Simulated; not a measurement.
# Ni2P2, PBE +U: a self-consistent calculation at fixed positions

Program: an electronic-structure code (development build), plane waves with its own PAW datasets. The cell is a known structure type with other elements put in, at an estimated volume. It was generated, and needn't be a real material.

## Input

Lengths are in Å, energies in eV and positions fractional. Keys for the starting density, mixing and convergence are left out.

```yaml
crystal:
  lattice:
    - [2.46135659, 2.46135659, 0.0]
    - [-2.46135659, 2.46135659, 0.0]
    - [0.0, 0.0, 4.92271318]
  atoms:
    - { symbol: Ni, position: [0.0, 0.0, 0.0], spin: 3.0 }
    - { symbol: Ni, position: [0.5, 0.5, 0.5], spin: 3.0 }
    - { symbol: P, position: [0.0, 0.0, 0.5] }
    - { symbol: P, position: [0.5, 0.5, 0.0] }
kpoints:
  mp_grid: { grid: [5, 5, 4], shift: [0.5, 0.5, 0.5] }
magnetization:
  spin_polarized: true
scf:
  occupations: { method: fermi_dirac }
hamiltonian:
  pseudopotentials: { kind: paw }
  xc: pbe
  hubbard:
    projectors: all-electron-ortho-atomic
    sites: [{ species: Ni, l: d, u_eff: 4.63 }]
basis:
  ecutwfc: 420
```

## Result

- Free energy: -13186.6892 eV per cell, -3296.6723 eV per atom (its zero depends on the PAW datasets)
- Energy extrapolated to zero smearing: -13186.6596 eV per cell
- Valence electrons: 46
- k-points at the start of the run: 50 (the crystal's symmetry wasn't imposed)
- Spin: collinear
- Total spin moment of the cell: about 1.3 μB

Electrons near each atom are the smooth valence density's integral over a sphere (radii in Å: Ni 1.38, P 1.39). The spheres may overlap, only waves up to 11 Å⁻¹ are summed, and the values aren't ionic charges. The spin moments are the program's own, from other spheres that don't overlap.

| Atom | Electrons | Spin moment, μB |
|---|---|---|
| Ni 1 | 17.57 | 0.78 |
| Ni 2 | 17.57 | 0.78 |
| P 3 | 4.51 | -0.07 |
| P 4 | 4.51 | -0.07 |

Long-wave Fourier components of the smooth valence density, as the integral over the cell of the density times exp(-iG·r), in electrons:

| h k l | d, Å | Re | Im |
|---|---|---|---|
| 0 1 1 | 2.842 | 23.4 | 0.00 |
| 0 1 -1 | 2.842 | 23.4 | 0.00 |
| 1 0 1 | 2.842 | 23.4 | 0.00 |
| 1 0 -1 | 2.842 | 23.4 | 0.00 |
| 0 0 2 | 2.461 | 26.3 | 0.00 |
| 1 1 0 | 2.461 | 26.2 | 0.00 |
| 1 -1 0 | 2.461 | 26.2 | 0.00 |
| 1 1 1 | 2.201 | 0.04 | 0.00 |
| 1 1 -1 | 2.201 | 0.04 | 0.00 |
| 1 -1 1 | 2.201 | -0.04 | 0.00 |
| 1 -1 -1 | 2.201 | -0.04 | 0.00 |
| 0 2 0 | 1.740 | 18.5 | 0.00 |
| 1 1 2 | 1.740 | 18.5 | 0.00 |
| 1 1 -2 | 1.740 | 18.5 | 0.00 |

This state isn't known to be the ground state.
